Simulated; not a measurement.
# Ba2Zn2S2O2, a composed functional: a self-consistent calculation at fixed positions

Program: an electronic-structure code (development build), plane waves with its own PAW datasets. The cell is strained, with displaced atoms. It was generated, and needn't be a real material.

## Input

Lengths are in Å, energies in eV and positions fractional. Keys for the starting density, mixing and convergence are left out.

```yaml
crystal:
  lattice:
    - [4.113971, -0.013509, 0.085958]
    - [2.078899, -6.700947, -0.020349]
    - [-0.132726, -0.060278, -6.139168]
  atoms:
    - { symbol: Ba, position: [0.440137, 0.20866, 0.750006] }
    - { symbol: Ba, position: [0.610117, 0.779819, 0.235345] }
    - { symbol: Zn, position: [0.086996, 0.800369, 0.72898] }
    - { symbol: Zn, position: [0.896318, 0.188002, 0.258629] }
    - { symbol: S, position: [0.657625, 0.604908, 0.756464] }
    - { symbol: S, position: [0.2711, 0.402267, 0.251506] }
    - { symbol: O, position: [0.05031, 0.980868, 0.998444] }
    - { symbol: O, position: [0.987829, 0.020438, 0.452359] }
kpoints:
  mp_grid: { grid: [5, 3, 3], shift: [0.0, 0.0, 0.0] }
magnetization:
  spin_polarized: false
scf:
  occupations: { method: fermi_dirac }
  lower_state_search: "off"
hamiltonian:
  pseudopotentials: { kind: paw }
  xc: { exchange: { pbe: 0.85, rpbe: 0.15 }, correlation: lyp }
basis:
  ecutwfc: 420
```

## Result

- Free energy: -21484.7403 eV per cell, -2685.5925 eV per atom (its zero depends on the PAW datasets)
- Energy extrapolated to zero smearing: -21484.7403 eV per cell
- Valence electrons: 68
- k-points at the start of the run: 23
- Spin: not polarised

Electrons near each atom are the smooth valence density's integral over a sphere (radii in Å: Ba 1.40, Zn 1.40, S 1.32, O 0.95). The spheres may overlap, only waves up to 11 Å⁻¹ are summed, and the values aren't ionic charges.

| Atom | Electrons |
|---|---|
| Ba 1 | 7.33 |
| Ba 2 | 7.36 |
| Zn 3 | 11.27 |
| Zn 4 | 12.31 |
| S 5 | 5.36 |
| S 6 | 5.34 |
| O 7 | 5.61 |
| O 8 | 5.78 |

Long-wave Fourier components of the smooth valence density, as the integral over the cell of the density times exp(-iG·r), in electrons:

| h k l | d, Å | Re | Im |
|---|---|---|---|
| 0 1 0 | 6.693 | 14.0 | 0.56 |
| 0 0 1 | 6.134 | -0.88 | -1.78 |
| 0 1 1 | 4.567 | -12.8 | -0.41 |
| 0 1 -1 | 4.479 | 12.2 | 2.92 |
| 1 1 0 | 3.938 | 16.7 | 0.50 |
| 1 0 0 | 3.922 | 14.5 | 0.35 |
| 1 0 -1 | 3.376 | -10.1 | 1.76 |
| 1 1 -1 | 3.368 | 8.68 | -1.29 |
| 0 2 0 | 3.347 | -9.56 | -1.66 |
| 1 1 1 | 3.262 | -11.4 | -2.00 |
| 1 0 1 | 3.237 | 6.54 | -3.98 |
| 0 0 2 | 3.067 | -20.7 | 1.02 |
| 1 2 0 | 3.034 | 13.0 | -1.29 |
| 1 -1 0 | 3.013 | 11.1 | -0.36 |

This state isn't known to be the ground state.
